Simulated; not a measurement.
# ReBr3, r2SCAN: a self-consistent calculation at fixed positions

Program: an electronic-structure code (development build), plane waves with its own PAW datasets. The system is an isolated atom, molecule or cluster in a periodic box.

## Input

Lengths are in Å, energies in eV and positions fractional. Keys for the starting density, mixing and convergence are left out.

```yaml
crystal:
  lattice:
    - [15.46156, 0.0, 0.0]
    - [0.0, 15.46156, 0.0]
    - [0.0, 0.0, 15.46156]
  atoms:
    - { symbol: Re, position: [0.5, 0.5, 0.5] }
    - { symbol: Br, position: [0.666766791, 0.5, 0.568510602] }
    - { symbol: Br, position: [0.416616604, 0.644424278, 0.568510602] }
    - { symbol: Br, position: [0.416616604, 0.355575722, 0.568510602] }
kpoints:
  mp_grid: { grid: [1, 1, 1], shift: [0.0, 0.0, 0.0] }
magnetization:
  spin_polarized: false
scf:
  occupations: { method: gaussian, width: 0.017 }
  lower_state_search: "off"
hamiltonian:
  pseudopotentials: { kind: paw }
  xc: r2scan
basis:
  ecutwfc: 500
```

## Result

- Free energy: -19253.3489 eV per cell, -4813.3372 eV per atom (its zero depends on the PAW datasets)
- Energy extrapolated to zero smearing: -19253.3410 eV per cell
- Valence electrons: 36
- k-points at the start of the run: 1
- Spin: not polarised

Electrons near each atom are the smooth valence density's integral over a sphere (radii in Å: Re 1.40, Br 1.40). The spheres may overlap, only waves up to 11 Å⁻¹ are summed, and the values aren't ionic charges.

| Atom | Electrons |
|---|---|
| Re 1 | 12.86 |
| Br 2 | 5.91 |
| Br 3 | 5.90 |
| Br 4 | 5.90 |

Long-wave Fourier components of the smooth valence density, as its integral over the cell times exp(-iG·r), in electrons:

| h k l | d, Å | Re | Im |
|---|---|---|---|
| 0 0 1 | 15.462 | -33.0 | 8.62 |
| 0 1 0 | 15.462 | -29.6 | 0.00 |
| 1 0 0 | 15.462 | -29.6 | -0.91 |
| 0 1 1 | 10.933 | 27.4 | -6.24 |
| 0 1 -1 | 10.933 | 27.4 | 6.24 |
| 1 0 1 | 10.933 | 27.7 | -5.43 |
| 1 0 -1 | 10.933 | 27.0 | 7.03 |
| 1 1 0 | 10.933 | 24.3 | -1.63 |
| 1 -1 0 | 10.933 | 24.3 | -1.63 |
| 1 1 1 | 8.927 | -22.0 | 5.70 |
| 1 1 -1 | 8.927 | -23.3 | -2.84 |
| 1 -1 1 | 8.927 | -22.0 | 5.70 |
| 1 -1 -1 | 8.927 | -23.3 | -2.84 |
| 0 0 2 | 7.731 | 25.3 | -14.1 |

This state isn't known to be the ground state.
